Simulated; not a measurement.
# HfF6Rb2, r2SCAN: a self-consistent calculation at fixed positions

Program: an electronic-structure code (development build), plane waves with its own PAW datasets. The cell is strained, with displaced atoms. It was generated, and needn't be a real material.

## Input

Lengths are in Å, energies in eV and positions fractional. Keys for the starting density, mixing and convergence are left out.

```yaml
crystal:
  lattice:
    - [6.179258, -0.10467, -5.3e-05]
    - [-3.180276, 5.347453, 0.016935]
    - [-4.2e-05, 0.015326, 4.823244]
  atoms:
    - { symbol: Hf, position: [0.990378, 0.004658, 0.989167] }
    - { symbol: F, position: [0.183157, 0.840601, 0.228961] }
    - { symbol: F, position: [0.180089, 0.34786, 0.204713] }
    - { symbol: F, position: [0.663691, 0.834481, 0.199518] }
    - { symbol: F, position: [0.817131, 0.152725, 0.796737] }
    - { symbol: F, position: [0.337089, 0.163514, 0.785271] }
    - { symbol: F, position: [0.83751, 0.670175, 0.789276] }
    - { symbol: Rb, position: [0.321366, 0.647811, 0.689255] }
    - { symbol: Rb, position: [0.657168, 0.335527, 0.302941] }
kpoints:
  mp_grid: { grid: [4, 4, 4], shift: [0.5, 0.0, 0.0] }
magnetization:
  spin_polarized: false
scf:
  occupations: { method: fermi_dirac, width: 0.0121 }
  lower_state_search: "off"
hamiltonian:
  pseudopotentials: { kind: paw }
  xc: r2scan
basis:
  ecutwfc: 500
```

## Result

- Free energy: -27162.7608 eV per cell, -3018.0845 eV per atom (its zero depends on the PAW datasets)
- Energy extrapolated to zero smearing: -27162.7608 eV per cell
- Valence electrons: 86
- k-points at the start of the run: 32
- Spin: not polarised

Electrons near each atom are the smooth valence density's integral over a sphere (radii in Å: Hf 1.40, F 0.96, Rb 1.40). The spheres may overlap, only waves up to 11 Å⁻¹ are summed, and the values aren't ionic charges.

| Atom | Electrons |
|---|---|
| Hf 1 | 24.20 |
| F 2 | 6.71 |
| F 3 | 6.73 |
| F 4 | 6.76 |
| F 5 | 6.77 |
| F 6 | 6.74 |
| F 7 | 6.75 |
| Rb 8 | 7.46 |
| Rb 9 | 7.45 |

Long-wave Fourier components of the smooth valence density, as its integral over the cell times exp(-iG·r), in electrons:

| h k l | d, Å | Re | Im |
|---|---|---|---|
| 1 -1 0 | 5.416 | 21.6 | 1.92 |
| 0 1 0 | 5.293 | 21.6 | -0.40 |
| 1 0 0 | 5.258 | 20.1 | 0.44 |
| 0 0 1 | 4.823 | 26.5 | 1.28 |
| 1 -1 -1 | 3.607 | 20.6 | 1.44 |
| 1 -1 1 | 3.596 | 24.0 | 4.63 |
| 0 1 1 | 3.576 | 24.3 | 0.66 |
| 1 0 1 | 3.560 | 18.7 | 4.78 |
| 0 1 -1 | 3.554 | 20.3 | -2.67 |
| 1 0 -1 | 3.548 | 24.2 | 0.26 |
| 1 -2 0 | 3.110 | 14.9 | 1.43 |
| 2 -1 0 | 3.088 | 14.8 | 3.13 |
| 1 1 0 | 3.020 | 14.5 | 2.97 |
| 2 -2 0 | 2.708 | -4.18 | 3.06 |

This state isn't known to be the ground state.
